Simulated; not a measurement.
# Hg2Eu2, r2SCAN: a self-consistent calculation at fixed positions

Program: an electronic-structure code (development build), plane waves with its own PAW datasets. The cell is strained, with displaced atoms. It was generated, and needn't be a real material.

## Input

Lengths are in Å, energies in eV and positions fractional. Keys for the starting density, mixing and convergence are left out.

```yaml
crystal:
  lattice:
    - [7.731581, 0.017314, 0.058505]
    - [0.008657, 3.85431, 0.022241]
    - [0.029252, 0.022241, 3.902677]
  atoms:
    - { symbol: Hg, position: [0.244042, 0.482559, 0.468422] }
    - { symbol: Hg, position: [0.736716, 0.491384, 0.448069] }
    - { symbol: Eu, position: [0.005727, 0.009441, 0.99888], spin: 7.0 }
    - { symbol: Eu, position: [0.500572, 0.999275, 0.011418], spin: -7.0 }
kpoints:
  mp_grid: { grid: [3, 5, 5], shift: [0.0, 0.5, 0.5] }
magnetization:
  spin_polarized: true
scf:
  occupations: { method: gaussian, width: 0.0764 }
hamiltonian:
  pseudopotentials: { kind: paw }
  xc: r2scan
basis:
  ecutwfc: 500
```

## Result

- Free energy: -45218.4120 eV per cell, -11304.6030 eV per atom (its zero depends on the PAW datasets)
- Energy extrapolated to zero smearing: -45218.4072 eV per cell
- Valence electrons: 74
- k-points at the start of the run: 38
- Spin: collinear
- Total spin moment of the cell: about 0.0 μB

Electrons near each atom are the smooth valence density's integral over a sphere (radii in Å: Hg 1.40, Eu 1.40). The spheres may overlap, only waves up to 11 Å⁻¹ are summed, and the values aren't ionic charges. The spin moments are the program's own, from other spheres that don't overlap.

| Atom | Electrons | Spin moment, μB |
|---|---|---|
| Hg 1 | 18.65 | 0.00 |
| Hg 2 | 18.65 | -0.01 |
| Eu 3 | 14.79 | 6.85 |
| Eu 4 | 14.80 | -6.84 |

Long-wave Fourier components of the smooth valence density, as its integral over the cell times exp(-iG·r), in electrons:

| h k l | d, Å | Re | Im |
|---|---|---|---|
| 1 0 0 | 7.731 | -0.86 | -0.55 |
| 0 0 1 | 3.902 | -5.44 | -8.56 |
| 2 0 0 | 3.865 | -6.24 | -4.54 |
| 0 1 0 | 3.854 | -6.39 | -3.09 |
| 1 0 1 | 3.505 | 2.35 | 1.28 |
| 1 0 -1 | 3.463 | -1.11 | -0.98 |
| 1 1 0 | 3.455 | -0.19 | -1.06 |
| 1 -1 0 | 3.443 | 1.41 | 0.31 |
| 2 0 1 | 2.767 | 39.4 | 7.35 |
| 0 1 1 | 2.758 | 39.7 | 6.75 |
| 2 1 0 | 2.735 | 40.3 | 3.44 |
| 0 1 -1 | 2.727 | 40.2 | -4.02 |
| 2 0 -1 | 2.726 | 40.4 | -3.36 |
| 2 -1 0 | 2.723 | 40.6 | 0.68 |

This state isn't known to be the ground state.
